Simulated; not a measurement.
# Li4Te2O6, r2SCAN with spin-orbit coupling: a self-consistent calculation at fixed positions

Program: an electronic-structure code (development build), plane waves with its own PAW datasets. The cell matches entry 1537117 of the Crystallography Open Database, at 1.006 times its volume per atom.

## Input

Lengths are in Å, energies in eV and positions fractional. Keys for the starting density, mixing and convergence are left out.

```yaml
crystal:
  lattice:
    - [5.070754, 0.0, 0.0]
    - [2.535377, -4.790159, 0.0]
    - [1.317795, 0.0, -13.685866]
  atoms:
    - { symbol: Li, position: [0.9587, 0.6794, 0.0651] }
    - { symbol: Li, position: [0.3619, 0.6794, 0.9349] }
    - { symbol: Li, position: [0.0413, 0.3206, 0.9349] }
    - { symbol: Li, position: [0.6381, 0.3206, 0.0651] }
    - { symbol: Te, position: [0.2604, 0.0, 0.1604] }
    - { symbol: Te, position: [0.7396, 0.0, 0.8396] }
    - { symbol: O, position: [0.3334, 0.7004, 0.0815] }
    - { symbol: O, position: [0.9662, 0.7004, 0.9185] }
    - { symbol: O, position: [0.6666, 0.2996, 0.9185] }
    - { symbol: O, position: [0.0338, 0.2996, 0.0815] }
    - { symbol: O, position: [0.6414, 0.0, 0.136] }
    - { symbol: O, position: [0.3586, 0.0, 0.864] }
kpoints:
  mp_grid: { grid: [4, 4, 2], shift: [0.0, 0.0, 0.0] }
magnetization:
  noncollinear: true
  spin_orbit: true
scf:
  occupations: { method: fermi_dirac }
hamiltonian:
  pseudopotentials: { kind: paw_fr }
  xc: r2scan
basis:
  ecutwfc: 500
```

## Result

- Free energy: -18203.9779 eV per cell, -1516.9982 eV per atom (its zero depends on the PAW datasets)
- Energy extrapolated to zero smearing: -18203.9779 eV per cell
- Valence electrons: 80
- k-points at the start of the run: 32 (the crystal's symmetry wasn't imposed)
- Spin: spinor wavefunctions, with every site's spin moment under 0.01 μB

Electrons near each atom are the smooth valence density's integral over a sphere (radii in Å: Li 1.40, Te 1.40, O 0.95). The spheres may overlap, only waves up to 11 Å⁻¹ are summed, and the values aren't ionic charges.

| Atom | Electrons |
|---|---|
| Li 1 | 3.62 |
| Li 2 | 3.62 |
| Li 3 | 3.62 |
| Li 4 | 3.62 |
| Te 5 | 14.72 |
| Te 6 | 14.72 |
| O 7 | 5.79 |
| O 8 | 5.79 |
| O 9 | 5.79 |
| O 10 | 5.79 |
| O 11 | 5.71 |
| O 12 | 5.71 |

Long-wave Fourier components of the smooth valence density, as the integral over the cell of the density times exp(-iG·r), in electrons:

| h k l | d, Å | Re | Im |
|---|---|---|---|
| 0 0 1 | 13.686 | 55.7 | 0.00 |
| 0 0 2 | 6.843 | 5.54 | 0.00 |
| 0 1 0 | 4.790 | 25.0 | 0.00 |
| 0 0 3 | 4.562 | -29.2 | 0.00 |
| 0 1 1 | 4.521 | 10.5 | 0.00 |
| 0 1 -1 | 4.521 | 10.5 | 0.00 |
| 1 0 0 | 4.466 | -1.74 | 0.00 |
| 1 1 0 | 4.466 | -1.74 | 0.00 |
| 1 0 1 | 4.356 | -16.8 | 0.00 |
| 1 1 1 | 4.356 | -16.8 | 0.00 |
| 1 0 -1 | 4.143 | 17.4 | 0.00 |
| 1 1 -1 | 4.143 | 17.4 | 0.00 |
| 0 1 2 | 3.924 | -17.0 | 0.00 |
| 0 1 -2 | 3.924 | -17.0 | 0.00 |

This state isn't known to be the ground state.
